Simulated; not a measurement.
# Tl8O11SC4, r2SCAN: a self-consistent calculation at fixed positions

Program: an electronic-structure code (development build), plane waves with its own PAW datasets. The cell is a crystal's, with a point defect. It was generated, and needn't be a real material.

## Input

Lengths are in Å, energies in eV and positions fractional. Keys for the starting density, mixing and convergence are left out.

```yaml
crystal:
  lattice:
    - [2.290455, 2.642756, 6.084204]
    - [6.342726, -2.675012, -0.003871]
    - [4.169318, 5.655463, -6.299863]
  atoms:
    - { symbol: Tl, position: [0.169515, 0.927945, 0.889132] }
    - { symbol: Tl, position: [0.693172, 0.446222, 0.383248] }
    - { symbol: Tl, position: [0.332039, 0.53451, 0.628023] }
    - { symbol: Tl, position: [0.794415, 0.05083, 0.111258] }
    - { symbol: Tl, position: [0.298634, 0.406617, 0.038652] }
    - { symbol: Tl, position: [0.826656, 0.919373, 0.548522] }
    - { symbol: Tl, position: [0.183862, 0.064635, 0.455479] }
    - { symbol: Tl, position: [0.689307, 0.592885, 0.958645] }
    - { symbol: O, position: [0.17782, 0.02614, 0.167788] }
    - { symbol: O, position: [0.688433, 0.505511, 0.683427] }
    - { symbol: O, position: [0.079081, 0.71739, 0.086478] }
    - { symbol: O, position: [0.58862, 0.223991, 0.574255] }
    - { symbol: O, position: [0.305601, 0.492747, 0.296081] }
    - { symbol: O, position: [0.814583, 0.988584, 0.808044] }
    - { symbol: O, position: [0.445154, 0.783319, 0.402258] }
    - { symbol: O, position: [0.922879, 0.293035, 0.902296] }
    - { symbol: O, position: [0.488063, 0.842886, 0.166028] }
    - { symbol: S, position: [0.988342, 0.300704, 0.651378] }
    - { symbol: O, position: [0.045119, 0.635321, 0.345882] }
    - { symbol: O, position: [0.502606, 0.188987, 0.828505] }
    - { symbol: C, position: [0.363316, 0.863499, 0.243245] }
    - { symbol: C, position: [0.877236, 0.391196, 0.761867] }
    - { symbol: C, position: [0.154554, 0.610889, 0.251819] }
    - { symbol: C, position: [0.665633, 0.135172, 0.736843] }
kpoints:
  mp_grid: { grid: [3, 3, 2], shift: [0.5, 0.5, 0.0] }
magnetization:
  spin_polarized: false
scf:
  occupations: { method: fermi_dirac, width: 0.0258 }
  lower_state_search: "off"
hamiltonian:
  pseudopotentials: { kind: paw }
  xc: r2scan
basis:
  ecutwfc: 500
```

## Result

- Free energy: -99823.4553 eV per cell, -4159.3106 eV per atom (its zero depends on the PAW datasets)
- Energy extrapolated to zero smearing: -99823.4553 eV per cell
- Valence electrons: 192
- k-points at the start of the run: 10
- Spin: not polarised

Electrons near each atom are the smooth valence density's integral over a sphere (radii in Å: Tl 1.40, O 0.95, S 1.32, C 1.06). The spheres may overlap, only waves up to 11 Å⁻¹ are summed, and the values aren't ionic charges.

| Atom | Electrons |
|---|---|
| Tl 1 | 11.20 |
| Tl 2 | 11.18 |
| Tl 3 | 11.16 |
| Tl 4 | 11.12 |
| Tl 5 | 11.15 |
| Tl 6 | 11.17 |
| Tl 7 | 11.15 |
| Tl 8 | 11.13 |
| O 9 | 5.63 |
| O 10 | 5.78 |
| O 11 | 5.67 |
| O 12 | 5.68 |
| O 13 | 6.12 |
| O 14 | 5.90 |
| O 15 | 5.69 |
| O 16 | 5.87 |
| O 17 | 5.95 |
| S 18 | 5.94 |
| O 19 | 5.89 |
| O 20 | 5.54 |
| C 21 | 4.87 |
| C 22 | 5.07 |
| C 23 | 5.70 |
| C 24 | 4.48 |

Long-wave Fourier components of the smooth valence density, as the integral over the cell of the density times exp(-iG·r), in electrons:

| h k l | d, Å | Re | Im |
|---|---|---|---|
| 0 0 1 | 9.015 | 1.42 | 0.50 |
| 1 0 0 | 6.727 | 1.30 | 0.38 |
| 0 1 0 | 6.644 | -0.98 | -0.49 |
| 1 0 -1 | 6.154 | 26.8 | -4.03 |
| 0 1 1 | 5.996 | 24.7 | 1.71 |
| 1 1 0 | 5.278 | 28.3 | 2.34 |
| 0 1 -1 | 4.874 | -15.1 | 1.48 |
| 1 0 1 | 4.857 | -14.4 | -1.17 |
| 1 1 -1 | 4.595 | -1.09 | -3.11 |
| 1 1 1 | 4.515 | -6.01 | 5.62 |
| 0 0 2 | 4.508 | 10.6 | -0.59 |
| 1 -1 -1 | 4.438 | -2.97 | -4.51 |
| 1 -1 0 | 4.320 | 6.43 | 0.74 |
| 1 0 -2 | 4.251 | 3.29 | -1.57 |

This state isn't known to be the ground state.
